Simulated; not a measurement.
# Ir2Br6, PBE: a self-consistent calculation at fixed positions

Program: an electronic-structure code (development build), plane waves with its own PAW datasets. The cell is a known structure type with other elements put in, then strained and with its atoms displaced. It was generated, and needn't be a real material.

## Input

Lengths are in Å, energies in eV and positions fractional. Keys for the starting density, mixing and convergence are left out.

```yaml
crystal:
  lattice:
    - [6.6143, -0.006932, 0.259212]
    - [-3.313153, 5.679588, -0.190936]
    - [0.234171, -0.063976, 5.938355]
  atoms:
    - { symbol: Ir, position: [0.037383, 0.977466, 0.983432] }
    - { symbol: Ir, position: [0.963739, 0.985344, 0.476488] }
    - { symbol: Br, position: [0.314223, 0.351374, 0.279262] }
    - { symbol: Br, position: [0.075057, 0.365149, 0.790653] }
    - { symbol: Br, position: [0.703065, 0.006984, 0.232388] }
    - { symbol: Br, position: [0.639003, 0.665349, 0.770227] }
    - { symbol: Br, position: [0.025793, 0.711294, 0.288714] }
    - { symbol: Br, position: [0.326837, 0.968187, 0.729508] }
kpoints:
  mp_grid: { grid: [3, 3, 3], shift: [0.0, 0.5, 0.5] }
magnetization:
  spin_polarized: false
scf:
  occupations: { method: fermi_dirac }
  lower_state_search: "off"
hamiltonian:
  pseudopotentials: { kind: paw }
  xc: pbe
basis:
  ecutwfc: 420
```

## Result

- Free energy: -40568.5728 eV per cell, -5071.0716 eV per atom (its zero depends on the PAW datasets)
- Energy extrapolated to zero smearing: -40568.4883 eV per cell
- Valence electrons: 76
- k-points at the start of the run: 14
- Spin: not polarised

Electrons near each atom are the smooth valence density's integral over a sphere (radii in Å: Ir 1.40, Br 1.40). The spheres may overlap, only waves up to 11 Å⁻¹ are summed, and the values aren't ionic charges.

| Atom | Electrons |
|---|---|
| Ir 1 | 15.75 |
| Ir 2 | 15.91 |
| Br 3 | 5.99 |
| Br 4 | 5.97 |
| Br 5 | 6.12 |
| Br 6 | 5.95 |
| Br 7 | 6.26 |
| Br 8 | 6.12 |

Long-wave Fourier components of the smooth valence density, as the integral over the cell of the density times exp(-iG·r), in electrons:

| h k l | d, Å | Re | Im |
|---|---|---|---|
| 0 0 1 | 5.924 | -0.23 | -0.53 |
| 1 -1 0 | 5.707 | 29.5 | -0.04 |
| 1 0 0 | 5.703 | 28.4 | -3.87 |
| 0 1 0 | 5.675 | 28.3 | 5.59 |
| 1 -1 1 | 4.282 | -0.12 | -4.76 |
| 1 0 1 | 4.231 | 2.84 | -6.76 |
| 0 1 -1 | 4.143 | 0.64 | 1.84 |
| 0 1 1 | 4.055 | -1.28 | -2.25 |
| 1 0 -1 | 3.996 | -2.44 | -1.19 |
| 1 -1 -1 | 3.957 | -1.10 | -2.17 |
| 2 -1 0 | 3.300 | 10.8 | -1.86 |
| 1 -2 0 | 3.283 | 8.27 | -5.61 |
| 1 1 0 | 3.281 | 13.0 | 4.07 |
| 2 -1 1 | 2.984 | -13.3 | -6.69 |

This state isn't known to be the ground state.
